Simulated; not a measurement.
# Au2HoInRh4Lu2, r2SCAN: a self-consistent calculation at fixed positions

Program: an electronic-structure code (development build), plane waves with its own PAW datasets. The cell is a stack of two films. It was generated, and needn't be a real material.

## Input

Lengths are in Å, energies in eV and positions fractional. Keys for the starting density, mixing and convergence are left out.

```yaml
crystal:
  lattice:
    - [5.255095, 0.107449, 0.017361]
    - [2.720601, 4.513714, 0.154779]
    - [0.031669, 0.307734, 9.135972]
  atoms:
    - { symbol: Au, position: [0.1054, 0.088076, 0.148669] }
    - { symbol: Au, position: [0.737247, 0.790669, 0.350214] }
    - { symbol: Ho, position: [0.385011, 0.444981, 0.246821] }
    - { symbol: In, position: [0.718733, 0.779246, 0.042605] }
    - { symbol: Rh, position: [0.49461, 0.349308, 0.531813] }
    - { symbol: Rh, position: [0.994249, 0.367844, 0.531031] }
    - { symbol: Rh, position: [0.628017, 0.530963, 0.805046] }
    - { symbol: Rh, position: [0.496565, 0.838282, 0.562213] }
    - { symbol: Lu, position: [0.974274, 0.864808, 0.733777] }
    - { symbol: Lu, position: [0.316172, 0.172385, 0.85698] }
kpoints:
  mp_grid: { grid: [4, 4, 2], shift: [0.0, 0.0, 0.5] }
magnetization:
  spin_polarized: false
scf:
  occupations: { method: fermi_dirac, width: 0.0172 }
  lower_state_search: standard
hamiltonian:
  pseudopotentials: { kind: paw }
  xc: r2scan
basis:
  ecutwfc: 500
```

## Result

- Free energy: -98416.0154 eV per cell, -9841.6015 eV per atom (its zero depends on the PAW datasets)
- Energy extrapolated to zero smearing: -98415.9989 eV per cell
- Valence electrons: 190
- k-points at the start of the run: 16
- Spin: not polarised

Electrons near each atom are the smooth valence density's integral over a sphere (radii in Å: Au 1.40, Ho 1.40, In 1.40, Rh 1.40, Lu 1.40). The spheres may overlap, only waves up to 11 Å⁻¹ are summed, and the values aren't ionic charges.

| Atom | Electrons |
|---|---|
| Au 1 | 17.82 |
| Au 2 | 18.20 |
| Ho 3 | 18.91 |
| In 4 | 11.63 |
| Rh 5 | 16.33 |
| Rh 6 | 16.38 |
| Rh 7 | 16.24 |
| Rh 8 | 16.67 |
| Lu 9 | 22.83 |
| Lu 10 | 22.96 |

Long-wave Fourier components of the smooth valence density, as its integral over the cell times exp(-iG·r), in electrons:

| h k l | d, Å | Re | Im |
|---|---|---|---|
| 0 0 1 | 9.121 | -16.5 | 17.9 |
| 1 1 0 | 4.606 | -22.1 | -3.57 |
| 0 0 2 | 4.561 | -17.6 | -1.36 |
| 0 1 0 | 4.450 | 2.64 | 1.07 |
| 1 0 0 | 4.444 | -14.9 | -1.45 |
| 1 1 1 | 4.177 | 2.85 | -5.14 |
| 0 1 1 | 4.108 | 15.0 | 3.46 |
| 1 1 -1 | 4.050 | -5.22 | -7.44 |
| 1 0 -1 | 4.041 | 8.80 | -17.0 |
| 1 0 1 | 3.950 | 5.82 | -9.30 |
| 0 1 -1 | 3.899 | 17.7 | -15.0 |
| 1 1 2 | 3.305 | -35.7 | -46.5 |
| 0 1 2 | 3.296 | -0.49 | -18.6 |
| 1 0 -2 | 3.230 | -6.36 | 25.8 |

This state isn't known to be the ground state.
